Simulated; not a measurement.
# F6Re, r2SCAN: a self-consistent calculation at fixed positions

Program: an electronic-structure code (development build), plane waves with its own PAW datasets. The cell is a crystal's, with a point defect. It was generated, and needn't be a real material.

## Input

Lengths are in Å, energies in eV and positions fractional. Keys for the starting density, mixing and convergence are left out.

```yaml
crystal:
  lattice:
    - [4.023772, 2.287476, 2.870825]
    - [-4.013205, 2.352685, 2.801051]
    - [0.061756, -4.521347, 2.736678]
  atoms:
    - { symbol: F, position: [0.189627, 0.925469, 0.302239] }
    - { symbol: F, position: [0.299519, 0.19137, 0.915187] }
    - { symbol: F, position: [0.914869, 0.286785, 0.193191] }
    - { symbol: F, position: [0.812182, 0.081565, 0.708542] }
    - { symbol: F, position: [0.708619, 0.80416, 0.080174] }
    - { symbol: F, position: [0.080641, 0.712159, 0.800464] }
    - { symbol: Re, position: [0.002988, 0.998085, 0.001546] }
kpoints:
  mp_grid: { grid: [4, 4, 4], shift: [0.0, 0.0, 0.0] }
magnetization:
  spin_polarized: false
scf:
  occupations: { method: tetrahedron }
  lower_state_search: "off"
hamiltonian:
  pseudopotentials: { kind: paw }
  xc: r2scan
basis:
  ecutwfc: 500
```

## Result

- Free energy: -15737.1856 eV per cell, -2248.1694 eV per atom (its zero depends on the PAW datasets)
- Valence electrons: 57
- k-points at the start of the run: 36
- Spin: not polarised

Electrons near each atom are the smooth valence density's integral over a sphere (radii in Å: F 0.96, Re 1.40). The spheres may overlap, only waves up to 11 Å⁻¹ are summed, and the values aren't ionic charges.

| Atom | Electrons |
|---|---|
| F 1 | 6.67 |
| F 2 | 6.66 |
| F 3 | 6.69 |
| F 4 | 6.68 |
| F 5 | 6.67 |
| F 6 | 6.69 |
| Re 7 | 14.14 |

Long-wave Fourier components of the smooth valence density, as the integral over the cell of the density times exp(-iG·r), in electrons:

| h k l | d, Å | Re | Im |
|---|---|---|---|
| 1 0 0 | 5.402 | 24.0 | 0.02 |
| 0 1 0 | 5.368 | 24.5 | -0.08 |
| 0 0 1 | 5.231 | 23.2 | 0.27 |
| 1 -1 0 | 4.018 | 10.1 | -0.80 |
| 0 1 -1 | 3.994 | 9.48 | -0.07 |
| 1 0 -1 | 3.937 | 8.26 | 0.54 |
| 1 1 0 | 3.627 | 9.82 | -0.12 |
| 1 0 1 | 3.601 | 9.08 | 0.47 |
| 0 1 1 | 3.540 | 8.75 | -0.12 |
| 1 -1 1 | 3.224 | 14.3 | -0.28 |
| 1 1 -1 | 3.200 | 13.7 | 0.29 |
| 1 -1 -1 | 3.150 | 13.5 | 0.22 |
| 1 1 1 | 2.802 | -18.5 | 0.08 |
| 2 0 0 | 2.701 | -3.71 | 0.41 |

This state isn't known to be the ground state.
